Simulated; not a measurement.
# O6Ba2B2Ca, r2SCAN: a self-consistent calculation at fixed positions

Program: an electronic-structure code (development build), plane waves with its own PAW datasets. The cell is a slab in vacuum. It was generated, and needn't be a real material.

## Input

Lengths are in Å, energies in eV and positions fractional. Keys for the starting density, mixing and convergence are left out.

```yaml
crystal:
  lattice:
    - [5.653337, 0.0, 0.0]
    - [2.672712, -4.789193, 0.0]
    - [0.0, 0.0, 13.117538]
  atoms:
    - { symbol: O, position: [0.279554, 0.604513, 0.137308] }
    - { symbol: O, position: [0.390362, 0.06536, 0.301396] }
    - { symbol: Ba, position: [0.458078, 0.519029, 0.35685] }
    - { symbol: Ba, position: [0.199071, 0.15263, 0.078504] }
    - { symbol: O, position: [0.668117, 0.199639, 0.099684] }
    - { symbol: O, position: [0.971993, 0.046082, 0.346529] }
    - { symbol: O, position: [0.979352, 0.482025, 0.342275] }
    - { symbol: O, position: [0.689267, 0.625831, 0.103988] }
    - { symbol: B, position: [0.540253, 0.474598, 0.109088] }
    - { symbol: B, position: [0.119921, 0.181459, 0.334196] }
    - { symbol: Ca, position: [0.827876, 0.840459, 0.220036] }
kpoints:
  mp_grid: { grid: [4, 4, 1], shift: [0.5, 0.0, 0.0] }
magnetization:
  spin_polarized: false
scf:
  occupations: { method: methfessel_paxton, width: 0.038 }
  lower_state_search: "off"
hamiltonian:
  pseudopotentials: { kind: paw }
  xc: r2scan
basis:
  ecutwfc: 500
```

## Result

- Free energy: -17491.6681 eV per cell, -1590.1516 eV per atom (its zero depends on the PAW datasets)
- Energy extrapolated to zero smearing: -17491.6681 eV per cell
- Valence electrons: 72
- k-points at the start of the run: 8
- Spin: not polarised

Electrons near each atom are the smooth valence density's integral over a sphere (radii in Å: O 0.95, Ba 1.40, B 1.15, Ca 1.40). The spheres may overlap, only waves up to 11 Å⁻¹ are summed, and the values aren't ionic charges.

| Atom | Electrons |
|---|---|
| O 1 | 5.90 |
| O 2 | 5.84 |
| Ba 3 | 7.32 |
| Ba 4 | 7.32 |
| O 5 | 5.93 |
| O 6 | 5.87 |
| O 7 | 5.81 |
| O 8 | 5.82 |
| B 9 | 5.55 |
| B 10 | 5.02 |
| Ca 11 | 8.56 |

Long-wave Fourier components of the smooth valence density, as the integral over the cell of the density times exp(-iG·r), in electrons:

| h k l | d, Å | Re | Im |
|---|---|---|---|
| 0 0 1 | 13.117 | 9.86 | -52.7 |
| 0 0 2 | 6.559 | -12.7 | -4.95 |
| 1 0 0 | 4.937 | 0.01 | 1.23 |
| 1 1 0 | 4.800 | 0.40 | -0.20 |
| 0 1 0 | 4.789 | -1.31 | -2.25 |
| 1 0 1 | 4.620 | -4.07 | 1.67 |
| 1 0 -1 | 4.620 | -7.20 | 4.14 |
| 1 1 1 | 4.507 | 2.00 | 1.63 |
| 1 1 -1 | 4.507 | -2.30 | -0.55 |
| 0 1 1 | 4.499 | 0.10 | -0.15 |
| 0 1 -1 | 4.499 | -1.40 | 0.45 |
| 0 0 3 | 4.372 | 9.78 | -16.3 |
| 1 0 2 | 3.944 | 1.66 | 6.25 |
| 1 0 -2 | 3.944 | -8.82 | -9.36 |

This state isn't known to be the ground state.
